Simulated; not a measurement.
# Os2Te2, RPBE: a self-consistent calculation at fixed positions

Program: an electronic-structure code (development build), plane waves with its own PAW datasets. The cell is a known structure type with other elements put in, then strained and with its atoms displaced. It was generated, and needn't be a real material.

## Input

Lengths are in Å, energies in eV and positions fractional. Keys for the starting density, mixing and convergence are left out.

```yaml
crystal:
  lattice:
    - [4.458732, 0.055008, -0.007356]
    - [-2.181728, 3.831552, -0.039681]
    - [-0.011982, -0.081552, 7.401831]
  atoms:
    - { symbol: Os, position: [0.330218, 0.672094, 0.000444] }
    - { symbol: Os, position: [0.709162, 0.342318, 0.518486] }
    - { symbol: Te, position: [0.280139, 0.670992, 0.374754] }
    - { symbol: Te, position: [0.687305, 0.310453, 0.87643] }
kpoints:
  mp_grid: { grid: [5, 5, 3], shift: [0.0, 0.0, 0.0] }
magnetization:
  spin_polarized: false
scf:
  occupations: { method: fermi_dirac }
  lower_state_search: "off"
hamiltonian:
  pseudopotentials: { kind: paw }
  xc: rpbe
basis:
  ecutwfc: 420
```

## Result

- Free energy: -36768.0374 eV per cell, -9192.0093 eV per atom (its zero depends on the PAW datasets)
- Energy extrapolated to zero smearing: -36767.9612 eV per cell
- Valence electrons: 64
- k-points at the start of the run: 38
- Spin: not polarised

Electrons near each atom are the smooth valence density's integral over a sphere (radii in Å: Os 1.40, Te 1.40). The spheres may overlap, only waves up to 11 Å⁻¹ are summed, and the values aren't ionic charges.

| Atom | Electrons |
|---|---|
| Os 1 | 14.57 |
| Os 2 | 14.62 |
| Te 3 | 14.09 |
| Te 4 | 14.13 |

Long-wave Fourier components of the smooth valence density, as its integral over the cell times exp(-iG·r), in electrons:

| h k l | d, Å | Re | Im |
|---|---|---|---|
| 0 0 1 | 7.400 | 0.20 | 1.53 |
| 1 0 0 | 3.902 | -14.7 | 0.39 |
| 0 1 0 | 3.857 | -20.9 | -0.02 |
| 1 -1 0 | 3.819 | -30.1 | 0.35 |
| 0 0 2 | 3.700 | 21.6 | 19.3 |
| 1 0 -1 | 3.471 | 11.3 | -3.24 |
| 0 1 -1 | 3.452 | -12.7 | 4.14 |
| 1 0 1 | 3.432 | -18.9 | -6.55 |
| 1 -1 1 | 3.406 | 12.1 | 5.94 |
| 0 1 1 | 3.390 | 15.6 | 4.37 |
| 1 -1 -1 | 3.382 | -8.92 | 6.50 |
| 1 0 -2 | 2.703 | -8.16 | 5.03 |
| 0 1 -2 | 2.700 | -7.05 | 6.49 |
| 1 -1 2 | 2.669 | -10.4 | -10.4 |

This state isn't known to be the ground state.
